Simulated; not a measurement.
# IrAgFe2, PBE: a self-consistent calculation at fixed positions

Program: an electronic-structure code (development build), plane waves with its own PAW datasets. The cell is a known structure type with other elements put in, then strained and with its atoms displaced. It was generated, and needn't be a real material.

## Input

Lengths are in Å, energies in eV and positions fractional. Keys for the starting density, mixing and convergence are left out.

```yaml
crystal:
  lattice:
    - [0.030793, 3.052262, 3.092959]
    - [3.09965, -0.039823, 3.163575]
    - [3.056054, 3.079282, 0.003773]
  atoms:
    - { symbol: Ir, position: [0.596592, 0.456234, 0.48494] }
    - { symbol: Ag, position: [0.924965, 0.020339, 0.032941] }
    - { symbol: Fe, position: [0.251503, 0.250276, 0.224466] }
    - { symbol: Fe, position: [0.870754, 0.64394, 0.813238] }
kpoints:
  mp_grid: { grid: [5, 5, 5], shift: [0.0, 0.0, 0.0] }
magnetization:
  spin_polarized: false
scf:
  occupations: { method: fermi_dirac }
  lower_state_search: "off"
hamiltonian:
  pseudopotentials: { kind: paw }
  xc: pbe
basis:
  ecutwfc: 420
```

## Result

- Free energy: -28482.8126 eV per cell, -7120.7032 eV per atom (its zero depends on the PAW datasets)
- Energy extrapolated to zero smearing: -28482.6329 eV per cell
- Valence electrons: 68
- k-points at the start of the run: 63
- Spin: not polarised

Electrons near each atom are the smooth valence density's integral over a sphere (radii in Å: Ir 1.40, Ag 1.40, Fe 1.40). The spheres may overlap, only waves up to 11 Å⁻¹ are summed, and the values aren't ionic charges.

| Atom | Electrons |
|---|---|
| Ir 1 | 15.98 |
| Ag 2 | 18.44 |
| Fe 3 | 15.89 |
| Fe 4 | 15.90 |

Long-wave Fourier components of the smooth valence density, as its integral over the cell times exp(-iG·r), in electrons:

| h k l | d, Å | Re | Im |
|---|---|---|---|
| 0 1 0 | 3.628 | -4.95 | -7.67 |
| 1 1 1 | 3.567 | -4.99 | 5.95 |
| 0 0 1 | 3.561 | 9.18 | -4.79 |
| 1 0 0 | 3.520 | 11.5 | 9.42 |
| 1 1 0 | 3.125 | -1.40 | 2.19 |
| 1 0 1 | 3.085 | 5.16 | 7.24 |
| 0 1 1 | 3.062 | -1.07 | -5.43 |
| 0 1 -1 | 2.220 | 29.6 | 8.51 |
| 1 2 1 | 2.214 | 34.3 | 3.31 |
| 1 -1 0 | 2.177 | 22.1 | -8.80 |
| 2 1 1 | 2.172 | 23.6 | -6.85 |
| 1 1 2 | 2.169 | 29.9 | -5.81 |
| 1 0 -1 | 2.161 | 29.3 | -3.11 |
| 1 2 0 | 1.903 | 6.93 | 3.31 |

This state isn't known to be the ground state.
